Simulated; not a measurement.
# ZnAl2Se4, a composed functional: a self-consistent calculation at fixed positions

Program: an electronic-structure code (development build), plane waves with its own PAW datasets. The cell is strained, with displaced atoms. It was generated, and needn't be a real material.

## Input

Lengths are in Å, energies in eV and positions fractional. Keys for the starting density, mixing and convergence are left out.

```yaml
crystal:
  lattice:
    - [-0.003018, 5.660724, -0.00839]
    - [5.669738, -0.003018, -0.01053]
    - [2.843788, 2.837162, -5.615296]
  atoms:
    - { symbol: Zn, position: [0.992326, 0.999436, 0.006462] }
    - { symbol: Al, position: [0.76238, 0.23949, 0.525587] }
    - { symbol: Se, position: [0.362814, 0.388578, 0.735404] }
    - { symbol: Se, position: [0.611821, 0.137706, 0.237921] }
    - { symbol: Se, position: [0.889814, 0.854856, 0.745173] }
    - { symbol: Se, position: [0.171266, 0.635813, 0.236104] }
    - { symbol: Al, position: [0.484766, 0.493748, 0.006282] }
kpoints:
  mp_grid: { grid: [4, 4, 3], shift: [0.5, 0.0, 0.0] }
magnetization:
  spin_polarized: false
scf:
  occupations: { method: fermi_dirac, width: 0.0713 }
  lower_state_search: "off"
hamiltonian:
  pseudopotentials: { kind: paw }
  xc: { exchange: r2scan, correlation: pbesol }
total_charge: 2
basis:
  ecutwfc: 500
```

## Result

- Free energy: -26366.9699 eV per cell, -3766.7100 eV per atom (its zero depends on the PAW datasets)
- Energy extrapolated to zero smearing: -26366.9109 eV per cell
- Valence electrons: 80
- k-points at the start of the run: 24
- Spin: not polarised

Electrons near each atom are the smooth valence density's integral over a sphere (radii in Å: Zn 1.40, Al 1.40, Se 1.40). The spheres may overlap, only waves up to 11 Å⁻¹ are summed, and the values aren't ionic charges.

| Atom | Electrons |
|---|---|
| Zn 1 | 11.08 |
| Al 2 | 1.74 |
| Se 3 | 14.86 |
| Se 4 | 14.87 |
| Se 5 | 14.91 |
| Se 6 | 14.94 |
| Al 7 | 2.14 |

Long-wave Fourier components of the smooth valence density, as its integral over the cell times exp(-iG·r), in electrons:

| h k l | d, Å | Re | Im |
|---|---|---|---|
| 0 0 1 | 5.606 | 11.1 | -0.17 |
| 0 1 1 | 5.067 | 7.31 | -0.25 |
| 1 0 1 | 5.059 | 7.08 | 4.52 |
| 0 1 0 | 5.052 | 6.64 | 0.46 |
| 1 0 0 | 5.047 | 6.51 | -3.09 |
| 1 -1 0 | 4.008 | 9.57 | 0.67 |
| 1 1 1 | 4.004 | 9.09 | -3.88 |
| 1 1 2 | 3.265 | 12.6 | -45.7 |
| 1 -1 -1 | 3.261 | 5.26 | -43.9 |
| 1 -1 1 | 3.260 | 7.94 | 44.6 |
| 1 1 0 | 3.251 | 13.5 | 45.5 |
| 0 1 2 | 3.126 | 8.97 | -1.33 |
| 1 0 2 | 3.123 | 8.31 | 5.03 |
| 0 1 -1 | 3.115 | 10.2 | 2.66 |

This state isn't known to be the ground state.
